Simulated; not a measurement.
# Pr2C2O6, PBE: a self-consistent calculation at fixed positions

Program: an electronic-structure code (development build), plane waves with its own PAW datasets. The cell is a known structure type with other elements put in, at an estimated volume. It was generated, and needn't be a real material.

## Input

Lengths are in Å, energies in eV and positions fractional. Keys for the starting density, mixing and convergence are left out.

```yaml
crystal:
  lattice:
    - [2.55582347, 4.42681106, 0.0]
    - [-2.55582347, 4.42681106, 0.0]
    - [-2.55582347, 1.47560036, 5.89102394]
  atoms:
    - { symbol: Pr, position: [0.0, 0.0, 0.0], spin: -0.54 }
    - { symbol: Pr, position: [0.5, 0.0, 0.5], spin: -4.0 }
    - { symbol: C, position: [0.25, 0.5, 0.75] }
    - { symbol: C, position: [0.75, 0.5, 0.25] }
    - { symbol: O, position: [0.512, 0.238, 0.75] }
    - { symbol: O, position: [0.25, 0.762, 0.75] }
    - { symbol: O, position: [0.988, 0.5, 0.75] }
    - { symbol: O, position: [0.488, 0.762, 0.25] }
    - { symbol: O, position: [0.75, 0.238, 0.25] }
    - { symbol: O, position: [0.012, 0.5, 0.25] }
kpoints:
  mp_grid: { grid: [4, 5, 3], shift: [0.0, 0.5, 0.0] }
magnetization:
  spin_polarized: true
scf:
  occupations: { method: fermi_dirac }
  lower_state_search: "off"
hamiltonian:
  pseudopotentials: { kind: paw }
  xc: pbe
basis:
  ecutwfc: 420
```

## Result

- Free energy: -17780.8670 eV per cell, -1778.0867 eV per atom (its zero depends on the PAW datasets)
- Valence electrons: 70
- Spin: collinear
- Total spin moment of the cell: about -5.9 μB

Electrons near each atom are the smooth valence density's integral over a sphere (radii in Å: Pr 1.40, C 1.06, O 0.95). The spheres may overlap, only waves up to 11 Å⁻¹ are summed, and the values aren't ionic charges. The spin moments are the program's own, from other spheres that don't overlap.

| Atom | Electrons | Spin moment, μB |
|---|---|---|
| Pr 1 | 10.57 | -2.29 |
| Pr 2 | 10.57 | -2.29 |
| C 3 | 5.44 | -0.12 |
| C 4 | 5.44 | -0.12 |
| O 5 | 5.92 | -0.01 |
| O 6 | 5.92 | -0.01 |
| O 7 | 5.92 | -0.01 |
| O 8 | 5.92 | -0.01 |
| O 9 | 5.92 | -0.01 |
| O 10 | 5.92 | -0.01 |

Long-wave Fourier components of the smooth valence density, as its integral over the cell times exp(-iG·r), in electrons:

| h k l | d, Å | Re | Im |
|---|---|---|---|
| 0 1 0 | 3.958 | 1.68 | 0.00 |
| 1 0 -1 | 3.958 | 1.68 | 0.00 |
| 1 1 1 | 3.958 | 1.68 | 0.00 |
| 0 1 2 | 3.127 | 24.2 | 0.00 |
| 1 1 -1 | 3.127 | 24.2 | 0.00 |
| 1 0 1 | 3.127 | 24.2 | 0.00 |
| 0 0 2 | 2.946 | -19.3 | 0.00 |
| 1 2 1 | 2.556 | 3.28 | 0.00 |
| 1 -1 -1 | 2.556 | 3.28 | 0.00 |
| 2 1 0 | 2.556 | 3.28 | 0.00 |
| 1 2 0 | 2.345 | 15.9 | 0.00 |
| 1 2 2 | 2.345 | -15.9 | 0.00 |
| 1 -1 0 | 2.345 | -15.9 | 0.00 |
| 1 -1 -2 | 2.345 | 15.9 | 0.00 |

This state isn't known to be the ground state. An open f shell has many self-consistent states, and a run often ends in a higher one.
